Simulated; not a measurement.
# Ba2Ge12P, r2SCAN: a self-consistent calculation at fixed positions

Program: an electronic-structure code (development build), plane waves with its own PAW datasets. The cell is a crystal's, with a point defect. It was generated, and needn't be a real material.

## Input

Lengths are in Å, energies in eV and positions fractional. Keys for the starting density, mixing and convergence are left out.

```yaml
crystal:
  lattice:
    - [4.827156, -0.022232, -0.038616]
    - [2.438698, -5.449505, 0.045314]
    - [0.100286, 0.148528, -13.192203]
  atoms:
    - { symbol: Ba, position: [0.295122, 0.456627, 0.752183] }
    - { symbol: Ba, position: [0.764175, 0.522989, 0.255768] }
    - { symbol: Ge, position: [0.245595, 0.490043, 0.475483] }
    - { symbol: Ge, position: [0.73853, 0.506006, 0.971969] }
    - { symbol: Ge, position: [0.78317, 0.50478, 0.530998] }
    - { symbol: Ge, position: [0.213315, 0.510672, 0.033914] }
    - { symbol: Ge, position: [0.447488, 0.090624, 0.360015] }
    - { symbol: Ge, position: [0.541463, 0.906869, 0.853205] }
    - { symbol: Ge, position: [0.573094, 0.867921, 0.646199] }
    - { symbol: Ge, position: [0.437187, 0.124659, 0.140764] }
    - { symbol: Ge, position: [0.042435, 0.941469, 0.40313] }
    - { symbol: Ge, position: [0.962807, 0.057823, 0.889393] }
    - { symbol: Ge, position: [0.964258, 0.029654, 0.597821] }
    - { symbol: Ge, position: [0.038724, 0.955316, 0.103373] }
    - { symbol: P, position: [0.312386, 0.190768, 0.964136] }
kpoints:
  mp_grid: { grid: [4, 4, 2], shift: [0.0, 0.0, 0.5] }
magnetization:
  spin_polarized: false
scf:
  occupations: { method: fermi_dirac, width: 0.0203 }
  lower_state_search: "off"
hamiltonian:
  pseudopotentials: { kind: paw }
  xc: r2scan
basis:
  ecutwfc: 500
```

## Result

- Free energy: -64320.0956 eV per cell, -4288.0064 eV per atom (its zero depends on the PAW datasets)
- Energy extrapolated to zero smearing: -64320.0902 eV per cell
- Valence electrons: 193
- k-points at the start of the run: 16
- Spin: not polarised

Electrons near each atom are the smooth valence density's integral over a sphere (radii in Å: Ba 1.40, Ge 1.40, P 1.39). The spheres may overlap, only waves up to 11 Å⁻¹ are summed, and the values aren't ionic charges.

| Atom | Electrons |
|---|---|
| Ba 1 | 7.41 |
| Ba 2 | 7.35 |
| Ge 3 | 13.00 |
| Ge 4 | 12.97 |
| Ge 5 | 13.00 |
| Ge 6 | 13.57 |
| Ge 7 | 12.88 |
| Ge 8 | 13.27 |
| Ge 9 | 12.94 |
| Ge 10 | 13.03 |
| Ge 11 | 12.89 |
| Ge 12 | 13.04 |
| Ge 13 | 12.82 |
| Ge 14 | 12.83 |
| P 15 | 5.48 |

Long-wave Fourier components of the smooth valence density, as its integral over the cell times exp(-iG·r), in electrons:

| h k l | d, Å | Re | Im |
|---|---|---|---|
| 0 0 1 | 13.188 | 3.20 | 2.32 |
| 0 0 2 | 6.594 | 38.7 | 0.89 |
| 0 1 0 | 5.437 | 23.4 | -1.69 |
| 0 1 -1 | 5.068 | 12.6 | -7.65 |
| 0 1 1 | 4.986 | -11.6 | -5.49 |
| 1 1 0 | 4.427 | -7.32 | 0.21 |
| 1 0 0 | 4.396 | 3.89 | -3.35 |
| 0 0 3 | 4.396 | -1.94 | -1.03 |
| 0 1 -2 | 4.244 | -29.5 | -5.62 |
| 1 1 1 | 4.203 | 9.54 | -0.09 |
| 1 0 1 | 4.200 | -19.1 | -6.25 |
| 1 1 -1 | 4.191 | -11.9 | -1.84 |
| 0 1 2 | 4.148 | -23.4 | 2.78 |
| 1 0 -1 | 4.141 | 13.1 | -1.25 |

This state isn't known to be the ground state.
